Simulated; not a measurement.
# Ga2N2MnO2, r2SCAN: a self-consistent calculation at fixed positions

Program: an electronic-structure code (development build), plane waves with its own PAW datasets. The cell is a stack of two films. It was generated, and needn't be a real material.

## Input

Lengths are in Å, energies in eV and positions fractional. Keys for the starting density, mixing and convergence are left out.

```yaml
crystal:
  lattice:
    - [3.260223, -0.004044, 0.056338]
    - [1.633613, -2.828241, -0.000321]
    - [0.145048, 0.084696, 8.472117]
  atoms:
    - { symbol: Ga, position: [0.361566, 0.494889, 0.483266] }
    - { symbol: Ga, position: [0.949134, 0.171299, 0.186844] }
    - { symbol: "N", position: [0.294159, 0.562112, 0.112953] }
    - { symbol: "N", position: [0.920021, 0.230254, 0.383795] }
    - { symbol: Mn, position: [0.87341, 0.255739, 0.829877] }
    - { symbol: O, position: [0.205019, 0.607952, 0.911634] }
    - { symbol: O, position: [0.508677, 0.00686, 0.726834] }
kpoints:
  mp_grid: { grid: [6, 6, 2], shift: [0.5, 0.0, 0.5] }
magnetization:
  spin_polarized: true
scf:
  occupations: { method: gaussian, width: 0.0155 }
hamiltonian:
  pseudopotentials: { kind: paw }
  xc: r2scan
basis:
  ecutwfc: 500
```

## Result

- Free energy: -13388.6380 eV per cell, -1912.6626 eV per atom (its zero depends on the PAW datasets)
- Energy extrapolated to zero smearing: -13388.6379 eV per cell
- Valence electrons: 63
- k-points at the start of the run: 36
- Spin: collinear
- Total spin moment of the cell: about 4.6 μB

Electrons near each atom are the smooth valence density's integral over a sphere (radii in Å: Ga 1.40, N 1.02, Mn 1.40, O 0.95). The spheres may overlap, only waves up to 11 Å⁻¹ are summed, and the values aren't ionic charges. The spin moments are the program's own, from other spheres that don't overlap.

| Atom | Electrons | Spin moment, μB |
|---|---|---|
| Ga 1 | 12.33 | 0.01 |
| Ga 2 | 13.46 | 0.00 |
| N 3 | 4.90 | 0.08 |
| N 4 | 5.21 | 0.04 |
| Mn 5 | 14.86 | 3.61 |
| O 6 | 5.70 | 0.02 |
| O 7 | 5.67 | 0.03 |

Long-wave Fourier components of the smooth valence density, as its integral over the cell times exp(-iG·r), in electrons:

| h k l | d, Å | Re | Im |
|---|---|---|---|
| 0 0 1 | 8.467 | 3.47 | 2.35 |
| 0 0 2 | 4.234 | -5.33 | 8.15 |
| 1 1 0 | 2.827 | 19.8 | -2.25 |
| 0 1 0 | 2.826 | -6.44 | -17.5 |
| 0 0 3 | 2.822 | -24.8 | -5.26 |
| 1 0 0 | 2.819 | 8.56 | -2.09 |
| 1 0 1 | 2.708 | 7.36 | -1.83 |
| 1 1 1 | 2.697 | 1.20 | -11.6 |
| 0 1 -1 | 2.697 | 5.11 | -2.73 |
| 1 1 -1 | 2.666 | 3.40 | 0.85 |
| 0 1 1 | 2.664 | 3.05 | -0.89 |
| 1 0 -1 | 2.644 | 13.8 | 9.79 |
| 1 0 2 | 2.391 | -12.4 | -8.97 |
| 1 1 2 | 2.373 | 3.62 | 18.8 |

This state isn't known to be the ground state.
